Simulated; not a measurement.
# Ta5LuGe12, r2SCAN: a self-consistent calculation at fixed positions

Program: an electronic-structure code (development build), plane waves with its own PAW datasets. The cell is a crystal's, with a point defect. It was generated, and needn't be a real material.

## Input

Lengths are in Å, energies in eV and positions fractional. Keys for the starting density, mixing and convergence are left out.

```yaml
crystal:
  lattice:
    - [7.649419, 4.419122, -0.003437]
    - [-2.54607, 4.412651, 0.001646]
    - [-0.00349, 0.000596, 6.988661]
  atoms:
    - { symbol: Ta, position: [0.247794, 0.757799, 0.01956] }
    - { symbol: Ta, position: [0.74464, 0.224942, 0.989227] }
    - { symbol: Ta, position: [0.265112, 0.221974, 0.662752] }
    - { symbol: Lu, position: [0.743353, 0.812247, 0.693764] }
    - { symbol: Ta, position: [0.01156, 0.473869, 0.344775] }
    - { symbol: Ta, position: [0.532839, 0.000399, 0.32251] }
    - { symbol: Ge, position: [0.093508, 0.264434, 0.978142] }
    - { symbol: Ge, position: [0.57335, 0.73943, 0.000273] }
    - { symbol: Ge, position: [0.427683, 0.749378, 0.667337] }
    - { symbol: Ge, position: [0.90148, 0.233356, 0.670371] }
    - { symbol: Ge, position: [0.32963, 0.47813, 0.344957] }
    - { symbol: Ge, position: [0.85612, 0.022107, 0.356278] }
    - { symbol: Ge, position: [0.428566, 0.295686, 0.976523] }
    - { symbol: Ge, position: [0.937502, 0.728597, 0.977194] }
    - { symbol: Ge, position: [0.069049, 0.703963, 0.654569] }
    - { symbol: Ge, position: [0.556407, 0.242068, 0.672023] }
    - { symbol: Ge, position: [0.145511, 0.036317, 0.334519] }
    - { symbol: Ge, position: [0.654609, 0.528709, 0.323449] }
kpoints:
  mp_grid: { grid: [2, 4, 3], shift: [0.5, 0.5, 0.0] }
magnetization:
  spin_polarized: false
scf:
  occupations: { method: fermi_dirac, width: 0.1308 }
  lower_state_search: "off"
hamiltonian:
  pseudopotentials: { kind: paw }
  xc: r2scan
basis:
  ecutwfc: 500
```

## Result

- Free energy: -116099.8210 eV per cell, -6449.9901 eV per atom (its zero depends on the PAW datasets)
- Energy extrapolated to zero smearing: -116099.6508 eV per cell
- Valence electrons: 258
- k-points at the start of the run: 12
- Spin: not polarised

Electrons near each atom are the smooth valence density's integral over a sphere (radii in Å: Ta 1.40, Lu 1.40, Ge 1.40). The spheres may overlap, only waves up to 11 Å⁻¹ are summed, and the values aren't ionic charges.

| Atom | Electrons |
|---|---|
| Ta 1 | 10.99 |
| Ta 2 | 11.10 |
| Ta 3 | 11.27 |
| Lu 4 | 23.34 |
| Ta 5 | 11.21 |
| Ta 6 | 11.07 |
| Ge 7 | 13.02 |
| Ge 8 | 13.27 |
| Ge 9 | 13.08 |
| Ge 10 | 13.22 |
| Ge 11 | 13.01 |
| Ge 12 | 13.19 |
| Ge 13 | 13.16 |
| Ge 14 | 13.08 |
| Ge 15 | 13.09 |
| Ge 16 | 13.26 |
| Ge 17 | 13.16 |
| Ge 18 | 13.01 |

Long-wave Fourier components of the smooth valence density, as its integral over the cell times exp(-iG·r), in electrons:

| h k l | d, Å | Re | Im |
|---|---|---|---|
| 1 0 0 | 8.834 | -1.74 | 11.5 |
| 0 0 1 | 6.989 | -4.93 | 17.7 |
| 1 0 -1 | 5.483 | 9.52 | -0.94 |
| 1 0 1 | 5.479 | -16.7 | -6.79 |
| 0 1 0 | 5.095 | 3.61 | 4.61 |
| 2 0 0 | 4.417 | 7.21 | -5.89 |
| 1 1 0 | 4.414 | -8.10 | 11.8 |
| 1 -1 0 | 4.412 | 20.1 | 16.1 |
| 0 1 1 | 4.118 | -17.1 | 7.58 |
| 0 1 -1 | 4.115 | 2.54 | -6.10 |
| 2 0 -1 | 3.735 | 17.2 | -3.85 |
| 2 0 1 | 3.732 | -3.50 | -5.17 |
| 1 -1 -1 | 3.732 | -0.64 | -3.91 |
| 1 1 1 | 3.732 | -14.9 | -17.7 |

This state isn't known to be the ground state.
